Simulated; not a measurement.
# Ge4Ca2Be4, a composed functional: a self-consistent calculation at fixed positions

Program: an electronic-structure code (development build), plane waves with its own PAW datasets. The cell is a crystal's, with a point defect. It was generated, and needn't be a real material.

## Input

Lengths are in Å, energies in eV and positions fractional. Keys for the starting density, mixing and convergence are left out.

```yaml
crystal:
  lattice:
    - [3.973355, 0.001292, -0.002948]
    - [0.001292, 3.944769, 0.003594]
    - [-0.007275, 0.008869, 9.525923]
  atoms:
    - { symbol: Ge, position: [0.280256, 0.30637, 0.373687] }
    - { symbol: Ge, position: [0.758029, 0.745919, 0.609852] }
    - { symbol: Ge, position: [0.276783, 0.230198, 0.756009] }
    - { symbol: Ca, position: [0.72698, 0.719492, 0.225615] }
    - { symbol: Be, position: [0.245318, 0.249166, 0.100086] }
    - { symbol: Be, position: [0.802488, 0.736083, 0.890861] }
    - { symbol: Ca, position: [0.758322, 0.227538, 0.015147] }
    - { symbol: Ge, position: [0.234278, 0.719789, 0.00402] }
    - { symbol: Be, position: [0.735795, 0.251147, 0.515408] }
    - { symbol: Be, position: [0.234857, 0.724244, 0.47195] }
kpoints:
  mp_grid: { grid: [5, 5, 2], shift: [0.0, 0.5, 0.0] }
magnetization:
  spin_polarized: false
scf:
  occupations: { method: cold, width: 0.2736 }
  lower_state_search: "off"
hamiltonian:
  pseudopotentials: { kind: paw }
  xc: { exchange: r2scan, correlation: pbesol }
basis:
  ecutwfc: 500
```

## Result

- Free energy: -21251.1103 eV per cell, -2125.1110 eV per atom (its zero depends on the PAW datasets)
- Energy extrapolated to zero smearing: -21251.1079 eV per cell
- Valence electrons: 84
- k-points at the start of the run: 26
- Spin: not polarised

Electrons near each atom are the smooth valence density's integral over a sphere (radii in Å: Ge 1.40, Ca 1.40, Be 1.31). The spheres may overlap, only waves up to 11 Å⁻¹ are summed, and the values aren't ionic charges.

| Atom | Electrons |
|---|---|
| Ge 1 | 13.35 |
| Ge 2 | 13.19 |
| Ge 3 | 12.57 |
| Ca 4 | 8.63 |
| Be 5 | 2.57 |
| Be 6 | 2.19 |
| Ca 7 | 9.25 |
| Ge 8 | 13.67 |
| Be 9 | 2.07 |
| Be 10 | 2.28 |

Long-wave Fourier components of the smooth valence density, as its integral over the cell times exp(-iG·r), in electrons:

| h k l | d, Å | Re | Im |
|---|---|---|---|
| 0 0 1 | 9.526 | 4.15 | 1.89 |
| 0 0 2 | 4.763 | 5.50 | -3.02 |
| 1 0 0 | 3.973 | -2.56 | -8.24 |
| 0 1 0 | 3.945 | -5.51 | 0.45 |
| 1 0 -1 | 3.669 | 1.11 | -5.66 |
| 1 0 1 | 3.665 | 3.81 | -3.56 |
| 0 1 1 | 3.647 | 3.29 | 8.44 |
| 0 1 -1 | 3.642 | 0.09 | -1.59 |
| 0 0 3 | 3.175 | 22.5 | -5.44 |
| 1 0 -2 | 3.053 | -17.6 | 4.10 |
| 1 0 2 | 3.049 | 25.3 | -0.16 |
| 0 1 2 | 3.041 | 17.8 | 7.48 |
| 0 1 -2 | 3.035 | -20.5 | 13.3 |
| 1 1 0 | 2.800 | -17.3 | 7.23 |

This state isn't known to be the ground state.
